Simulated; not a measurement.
# O2Cu6Sm6P2, PBE: a self-consistent calculation at fixed positions

Program: an electronic-structure code (development build), plane waves with its own PAW datasets. The cell is a known structure type with other elements put in, then strained and with its atoms displaced. It was generated, and needn't be a real material.

## Input

Lengths are in Å, energies in eV and positions fractional. Keys for the starting density, mixing and convergence are left out.

```yaml
crystal:
  lattice:
    - [4.772689, 5.782361, -0.095321]
    - [4.807425, -5.810973, 0.10621]
    - [-0.006793, 0.103543, -5.999287]
  atoms:
    - { symbol: O, position: [0.789634, 0.200783, 0.390722] }
    - { symbol: O, position: [0.187504, 0.806488, 0.86551] }
    - { symbol: Cu, position: [0.630831, 0.379655, 0.69622] }
    - { symbol: Cu, position: [0.374237, 0.587894, 0.190069] }
    - { symbol: Sm, position: [0.33285, 0.062093, 0.699307] }
    - { symbol: Sm, position: [0.681412, 0.916033, 0.20688] }
    - { symbol: Sm, position: [0.914598, 0.682963, 0.771734] }
    - { symbol: Sm, position: [0.089097, 0.319908, 0.256777] }
    - { symbol: Cu, position: [0.703599, 0.972487, 0.759057] }
    - { symbol: Cu, position: [0.316436, 0.052053, 0.266667] }
    - { symbol: Cu, position: [0.052247, 0.308054, 0.762853] }
    - { symbol: Cu, position: [0.982764, 0.69414, 0.264791] }
    - { symbol: P, position: [0.828333, 0.21517, 0.620476] }
    - { symbol: P, position: [0.198377, 0.788924, 0.115423] }
    - { symbol: Sm, position: [0.368351, 0.623354, 0.680026] }
    - { symbol: Sm, position: [0.637946, 0.362085, 0.197973] }
kpoints:
  mp_grid: { grid: [3, 3, 3], shift: [0.0, 0.0, 0.5] }
magnetization:
  spin_polarized: false
scf:
  occupations: { method: fermi_dirac }
  lower_state_search: "off"
hamiltonian:
  pseudopotentials: { kind: paw }
  xc: pbe
basis:
  ecutwfc: 420
```

## Result

- Free energy: -91835.8575 eV per cell, -5739.7411 eV per atom (its zero depends on the PAW datasets)
- Energy extrapolated to zero smearing: -91833.4434 eV per cell
- Valence electrons: 232
- k-points at the start of the run: 14
- Spin: not polarised

Electrons near each atom are the smooth valence density's integral over a sphere (radii in Å: O 0.95, Cu 1.40, Sm 1.40, P 1.39). The spheres may overlap, only waves up to 11 Å⁻¹ are summed, and the values aren't ionic charges.

| Atom | Electrons |
|---|---|
| O 1 | 6.14 |
| O 2 | 6.04 |
| Cu 3 | 18.73 |
| Cu 4 | 18.69 |
| Sm 5 | 13.79 |
| Sm 6 | 13.72 |
| Sm 7 | 13.80 |
| Sm 8 | 13.77 |
| Cu 9 | 18.79 |
| Cu 10 | 18.70 |
| Cu 11 | 18.94 |
| Cu 12 | 19.02 |
| P 13 | 7.64 |
| P 14 | 6.98 |
| Sm 15 | 13.71 |
| Sm 16 | 13.78 |

Long-wave Fourier components of the smooth valence density, as its integral over the cell times exp(-iG·r), in electrons:

| h k l | d, Å | Re | Im |
|---|---|---|---|
| 0 1 0 | 7.405 | -6.50 | -4.69 |
| 1 0 0 | 7.362 | -3.14 | -2.06 |
| 0 0 1 | 5.997 | -1.71 | 0.20 |
| 1 -1 0 | 5.794 | -19.2 | -0.19 |
| 1 1 0 | 4.790 | -2.51 | 8.22 |
| 0 1 -1 | 4.715 | -13.9 | 12.5 |
| 1 0 1 | 4.697 | -17.7 | -2.47 |
| 0 1 1 | 4.607 | 10.3 | 18.3 |
| 1 0 -1 | 4.604 | 21.9 | -5.89 |
| 1 -1 1 | 4.241 | -6.92 | 4.24 |
| 1 -1 -1 | 4.096 | 12.7 | 7.79 |
| 1 1 -1 | 3.746 | -6.54 | 4.59 |
| 1 1 1 | 3.739 | 4.53 | 8.40 |
| 0 2 0 | 3.703 | -3.06 | 0.05 |

This state isn't known to be the ground state.
